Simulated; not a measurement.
# Ge2Cu4S8Cd2, a composed functional: a self-consistent calculation at fixed positions

Program: an electronic-structure code (development build), plane waves with its own PAW datasets. The cell is a known structure type with other elements put in, at an estimated volume. It was generated, and needn't be a real material.

## Input

Lengths are in Å, energies in eV and positions fractional. Keys for the starting density, mixing and convergence are left out.

```yaml
crystal:
  lattice:
    - [7.640239, 0.0, 0.0]
    - [0.0, 6.514309, 0.0]
    - [0.0, 0.0, 6.283092]
  atoms:
    - { symbol: Ge, position: [0.0, 0.6667, 0.375] }
    - { symbol: Ge, position: [0.5, 0.3333, 0.875] }
    - { symbol: Cu, position: [0.25, 0.1667, 0.375] }
    - { symbol: Cu, position: [0.25, 0.8333, 0.875] }
    - { symbol: Cu, position: [0.75, 0.1667, 0.375] }
    - { symbol: Cu, position: [0.75, 0.8333, 0.875] }
    - { symbol: S, position: [0.0, 0.6667, 0.0] }
    - { symbol: S, position: [0.5, 0.3333, 0.5] }
    - { symbol: S, position: [0.25, 0.1667, 0.0] }
    - { symbol: S, position: [0.25, 0.8333, 0.5] }
    - { symbol: S, position: [0.75, 0.1667, 0.0] }
    - { symbol: S, position: [0.75, 0.8333, 0.5] }
    - { symbol: S, position: [0.0, 0.3333, 0.5] }
    - { symbol: S, position: [0.5, 0.6667, 0.0] }
    - { symbol: Cd, position: [0.0, 0.3333, 0.875] }
    - { symbol: Cd, position: [0.5, 0.6667, 0.375] }
kpoints:
  mp_grid: { grid: [3, 3, 3], shift: [0.5, 0.0, 0.5] }
magnetization:
  spin_polarized: false
scf:
  occupations: { method: cold, width: 0.1016 }
  lower_state_search: "off"
hamiltonian:
  pseudopotentials: { kind: paw }
  xc:
    exchange: { pbe: { weight: 1.0, kappa: 0.894, mu: 0.2555 } }
    correlation: lyp
basis:
  ecutwfc: 420
```

## Result

- Free energy: -59048.1407 eV per cell, -3690.5088 eV per atom (its zero depends on the PAW datasets)
- Energy extrapolated to zero smearing: -59048.1407 eV per cell
- Valence electrons: 192
- k-points at the start of the run: 8
- Spin: not polarised

Electrons near each atom are the smooth valence density's integral over a sphere (radii in Å: Ge 1.40, Cu 1.40, S 1.32, Cd 1.40). The spheres may overlap, only waves up to 11 Å⁻¹ are summed, and the values aren't ionic charges.

| Atom | Electrons |
|---|---|
| Ge 1 | 13.06 |
| Ge 2 | 13.06 |
| Cu 3 | 18.70 |
| Cu 4 | 18.70 |
| Cu 5 | 18.70 |
| Cu 6 | 18.70 |
| S 7 | 5.52 |
| S 8 | 5.52 |
| S 9 | 5.50 |
| S 10 | 5.50 |
| S 11 | 5.50 |
| S 12 | 5.50 |
| S 13 | 5.51 |
| S 14 | 5.51 |
| Cd 15 | 19.22 |
| Cd 16 | 19.22 |

Long-wave Fourier components of the smooth valence density, as its integral over the cell times exp(-iG·r), in electrons:

| h k l | d, Å | Re | Im |
|---|---|---|---|
| 0 1 0 | 6.514 | 4.92 | 0.00 |
| 1 1 0 | 4.957 | 0.00 | -8.92 |
| 1 -1 0 | 4.957 | 0.00 | 8.92 |
| 1 0 1 | 4.853 | 7.23 | 7.23 |
| 1 0 -1 | 4.853 | 7.23 | -7.23 |
| 0 1 1 | 4.522 | -6.76 | 6.85 |
| 0 1 -1 | 4.522 | 6.76 | 6.85 |
| 1 1 1 | 3.892 | -3.33 | -3.26 |
| 1 1 -1 | 3.892 | -3.33 | 3.26 |
| 1 -1 1 | 3.892 | -3.33 | -3.26 |
| 1 -1 -1 | 3.892 | -3.33 | 3.26 |
| 2 0 0 | 3.820 | -11.8 | 0.00 |
| 2 1 0 | 3.295 | -66.9 | 0.00 |
| 2 -1 0 | 3.295 | -66.9 | 0.00 |

This state isn't known to be the ground state.
